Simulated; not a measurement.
# Au2F8S4Li2, r2SCAN: a self-consistent calculation at fixed positions

Program: an electronic-structure code (development build), plane waves with its own PAW datasets. The cell is a known structure type with other elements put in, at an estimated volume. It was generated, and needn't be a real material.

## Input

Lengths are in Å, energies in eV and positions fractional. Keys for the starting density, mixing and convergence are left out.

```yaml
crystal:
  lattice:
    - [5.218794, 0.0, 0.0]
    - [0.0, 5.218794, 0.0]
    - [0.0, 0.0, 9.80387]
  atoms:
    - { symbol: Au, position: [0.0, 0.5, 0.77478] }
    - { symbol: Au, position: [0.5, 0.0, 0.22522] }
    - { symbol: F, position: [0.2239, 0.2761, 0.2565] }
    - { symbol: F, position: [0.2761, 0.7761, 0.7435] }
    - { symbol: F, position: [0.7761, 0.7239, 0.2565] }
    - { symbol: F, position: [0.7239, 0.2239, 0.7435] }
    - { symbol: F, position: [0.1851, 0.3149, 0.5975] }
    - { symbol: F, position: [0.3149, 0.8149, 0.4025] }
    - { symbol: F, position: [0.8149, 0.6851, 0.5975] }
    - { symbol: F, position: [0.6851, 0.1851, 0.4025] }
    - { symbol: S, position: [0.1926, 0.3074, 0.896] }
    - { symbol: S, position: [0.3074, 0.8074, 0.104] }
    - { symbol: S, position: [0.8074, 0.6926, 0.896] }
    - { symbol: S, position: [0.6926, 0.1926, 0.104] }
    - { symbol: Li, position: [0.0, 0.5, 0.4148] }
    - { symbol: Li, position: [0.5, 0.0, 0.5852] }
kpoints:
  mp_grid: { grid: [4, 4, 2], shift: [0.5, 0.5, 0.5] }
magnetization:
  spin_polarized: false
scf:
  occupations: { method: fermi_dirac }
  lower_state_search: "off"
hamiltonian:
  pseudopotentials: { kind: paw }
  xc: r2scan
basis:
  ecutwfc: 500
```

## Result

- Free energy: -36819.1785 eV per cell, -2301.1987 eV per atom (its zero depends on the PAW datasets)
- Energy extrapolated to zero smearing: -36818.9942 eV per cell
- Valence electrons: 124
- k-points at the start of the run: 3
- Spin: not polarised

Electrons near each atom are the smooth valence density's integral over a sphere (radii in Å: Au 1.40, F 0.96, S 1.32, Li 1.40). The spheres may overlap, only waves up to 11 Å⁻¹ are summed, and the values aren't ionic charges.

| Atom | Electrons |
|---|---|
| Au 1 | 18.98 |
| Au 2 | 18.98 |
| F 3 | 6.64 |
| F 4 | 6.64 |
| F 5 | 6.64 |
| F 6 | 6.64 |
| F 7 | 6.66 |
| F 8 | 6.66 |
| F 9 | 6.66 |
| F 10 | 6.66 |
| S 11 | 6.05 |
| S 12 | 6.05 |
| S 13 | 6.05 |
| S 14 | 6.05 |
| Li 15 | 2.45 |
| Li 16 | 2.45 |

Long-wave Fourier components of the smooth valence density, as its integral over the cell times exp(-iG·r), in electrons:

| h k l | d, Å | Re | Im |
|---|---|---|---|
| 0 0 1 | 9.804 | -5.60 | 0.00 |
| 0 0 2 | 4.902 | -39.1 | 0.00 |
| 0 1 1 | 4.607 | 0.00 | -32.3 |
| 0 1 -1 | 4.607 | 0.00 | 32.3 |
| 1 0 1 | 4.607 | 0.00 | 32.3 |
| 1 0 -1 | 4.607 | 0.00 | -32.3 |
| 1 1 0 | 3.690 | -36.4 | 0.00 |
| 1 -1 0 | 3.690 | -36.4 | 0.00 |
| 0 1 2 | 3.573 | 0.00 | -7.43 |
| 0 1 -2 | 3.573 | 0.00 | 7.43 |
| 1 0 2 | 3.573 | 0.00 | 7.43 |
| 1 0 -2 | 3.573 | 0.00 | -7.43 |
| 1 1 1 | 3.454 | 0.88 | 4.62 |
| 1 1 -1 | 3.454 | 0.88 | -4.62 |

This state isn't known to be the ground state.
